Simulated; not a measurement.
# Ga9Ru3Tb3, PBE: a self-consistent calculation at fixed positions

Program: an electronic-structure code (development build), plane waves with its own PAW datasets. The cell is disordered. It was generated, and needn't be a real material.

## Input

Lengths are in Å, energies in eV and positions fractional. Keys for the starting density, mixing and convergence are left out.

```yaml
crystal:
  lattice:
    - [6.546416, -0.354071, 0.503387]
    - [-0.497745, 6.794809, 0.154991]
    - [0.179308, -0.927178, 6.750013]
  atoms:
    - { symbol: Ga, position: [0.559027, 0.805572, 0.378488] }
    - { symbol: Ga, position: [0.863947, 0.340837, 0.633195] }
    - { symbol: Ga, position: [0.548271, 0.14354, 0.52925] }
    - { symbol: Ga, position: [0.805124, 0.716908, 0.55949] }
    - { symbol: Ga, position: [0.73554, 0.405523, 0.334659] }
    - { symbol: Ga, position: [0.744764, 0.024943, 0.772267] }
    - { symbol: Ga, position: [0.206262, 0.23974, 0.658259] }
    - { symbol: Ga, position: [0.496065, 0.494304, 0.623639] }
    - { symbol: Ga, position: [0.742531, 0.011696, 0.130893] }
    - { symbol: Ru, position: [0.418337, 0.780894, 0.045672] }
    - { symbol: Ru, position: [0.920593, 0.332411, 0.992131] }
    - { symbol: Ru, position: [0.984813, 0.032632, 0.403271] }
    - { symbol: Tb, position: [0.410523, 0.235869, 0.086639] }
    - { symbol: Tb, position: [0.014803, 0.760897, 0.896785] }
    - { symbol: Tb, position: [0.172789, 0.567255, 0.390415] }
kpoints:
  mp_grid: { grid: [3, 3, 3], shift: [0.0, 0.0, 0.5] }
magnetization:
  spin_polarized: false
scf:
  occupations: { method: fermi_dirac }
  lower_state_search: "off"
hamiltonian:
  pseudopotentials: { kind: paw }
  xc: pbe
basis:
  ecutwfc: 420
```

## Result

- Free energy: -81496.0736 eV per cell, -5433.0716 eV per atom (its zero depends on the PAW datasets)
- Energy extrapolated to zero smearing: -81494.7711 eV per cell
- Valence electrons: 222
- k-points at the start of the run: 14
- Spin: not polarised

Electrons near each atom are the smooth valence density's integral over a sphere (radii in Å: Ga 1.40, Ru 1.40, Tb 1.40). The spheres may overlap, only waves up to 11 Å⁻¹ are summed, and the values aren't ionic charges.

| Atom | Electrons |
|---|---|
| Ga 1 | 12.37 |
| Ga 2 | 12.59 |
| Ga 3 | 12.46 |
| Ga 4 | 12.58 |
| Ga 5 | 12.47 |
| Ga 6 | 12.36 |
| Ga 7 | 12.25 |
| Ga 8 | 12.33 |
| Ga 9 | 12.44 |
| Ru 10 | 14.96 |
| Ru 11 | 15.07 |
| Ru 12 | 15.02 |
| Tb 13 | 16.82 |
| Tb 14 | 16.91 |
| Tb 15 | 16.96 |

Long-wave Fourier components of the smooth valence density, as its integral over the cell times exp(-iG·r), in electrons:

| h k l | d, Å | Re | Im |
|---|---|---|---|
| 0 0 1 | 6.739 | -19.4 | -2.63 |
| 0 1 0 | 6.726 | 2.22 | -12.6 |
| 1 0 0 | 6.494 | 3.48 | 27.6 |
| 0 1 -1 | 5.026 | 9.41 | 6.07 |
| 1 -1 0 | 4.962 | -10.0 | 16.3 |
| 1 0 1 | 4.919 | -4.26 | 4.87 |
| 0 1 1 | 4.533 | 22.4 | 0.50 |
| 1 0 -1 | 4.466 | 6.55 | -25.1 |
| 1 1 0 | 4.427 | -0.91 | 18.0 |
| 1 -1 1 | 4.315 | -9.52 | 9.84 |
| 1 -1 -1 | 3.738 | -25.6 | -13.3 |
| 1 1 -1 | 3.704 | 4.69 | 8.09 |
| 1 1 1 | 3.697 | -4.11 | -1.08 |
| 0 0 2 | 3.369 | 32.1 | -8.44 |

This state isn't known to be the ground state.
